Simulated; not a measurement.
# I6P6, PBE: a self-consistent calculation at fixed positions

Program: an electronic-structure code (development build), plane waves with its own PAW datasets. The cell is a known structure type with other elements put in, then strained and with its atoms displaced. It was generated, and needn't be a real material.

## Input

Lengths are in Å, energies in eV and positions fractional. Keys for the starting density, mixing and convergence are left out.

```yaml
crystal:
  lattice:
    - [4.505344, 5.098415, 0.004153]
    - [4.51182, -5.104134, 0.005418]
    - [1.390839, 0.000116, -8.106998]
  atoms:
    - { symbol: I, position: [0.12969, 0.856652, 0.97554] }
    - { symbol: I, position: [0.884186, 0.168096, 0.493818] }
    - { symbol: I, position: [0.631943, 0.401573, 0.920597] }
    - { symbol: I, position: [0.351838, 0.659543, 0.457895] }
    - { symbol: P, position: [0.185172, 0.10571, 0.662605] }
    - { symbol: P, position: [0.093918, 0.146371, 0.156711] }
    - { symbol: P, position: [0.008893, 0.469912, 0.94116] }
    - { symbol: P, position: [0.439537, 0.012401, 0.463289] }
    - { symbol: P, position: [0.43452, 0.362446, 0.218762] }
    - { symbol: P, position: [0.360636, 0.415805, 0.742621] }
    - { symbol: I, position: [0.585352, 0.86301, 0.955385] }
    - { symbol: I, position: [0.833825, 0.624231, 0.448235] }
kpoints:
  mp_grid: { grid: [3, 3, 3], shift: [0.0, 0.5, 0.5] }
magnetization:
  spin_polarized: false
scf:
  occupations: { method: fermi_dirac }
  lower_state_search: "off"
hamiltonian:
  pseudopotentials: { kind: paw }
  xc: pbe
basis:
  ecutwfc: 420
```

## Result

- Free energy: -49602.2377 eV per cell, -4133.5198 eV per atom (its zero depends on the PAW datasets)
- Energy extrapolated to zero smearing: -49602.0974 eV per cell
- Valence electrons: 132
- k-points at the start of the run: 14
- Spin: not polarised

Electrons near each atom are the smooth valence density's integral over a sphere (radii in Å: I 1.40, P 1.39). The spheres may overlap, only waves up to 11 Å⁻¹ are summed, and the values aren't ionic charges.

| Atom | Electrons |
|---|---|
| I 1 | 15.01 |
| I 2 | 14.98 |
| I 3 | 15.10 |
| I 4 | 15.06 |
| P 5 | 4.22 |
| P 6 | 3.99 |
| P 7 | 4.11 |
| P 8 | 4.25 |
| P 9 | 4.00 |
| P 10 | 4.27 |
| I 11 | 15.05 |
| I 12 | 15.02 |

Long-wave Fourier components of the smooth valence density, as its integral over the cell times exp(-iG·r), in electrons:

| h k l | d, Å | Re | Im |
|---|---|---|---|
| 0 0 1 | 8.108 | -0.73 | 5.19 |
| 0 1 0 | 6.706 | -4.81 | 12.9 |
| 1 0 0 | 6.698 | -4.00 | 6.65 |
| 0 1 1 | 5.523 | 14.0 | 5.31 |
| 1 0 1 | 5.519 | -14.7 | -7.90 |
| 1 -1 0 | 5.101 | -0.90 | -2.16 |
| 0 1 -1 | 4.874 | 6.19 | 2.98 |
| 1 0 -1 | 4.870 | -10.7 | 2.50 |
| 1 1 0 | 4.444 | 20.5 | -15.6 |
| 1 -1 1 | 4.318 | 5.08 | -20.8 |
| 1 -1 -1 | 4.317 | -1.30 | -20.3 |
| 1 1 1 | 4.207 | 0.31 | 6.88 |
| 0 0 2 | 4.054 | 58.9 | 32.3 |
| 0 1 2 | 3.682 | -10.1 | 9.19 |

This state isn't known to be the ground state.
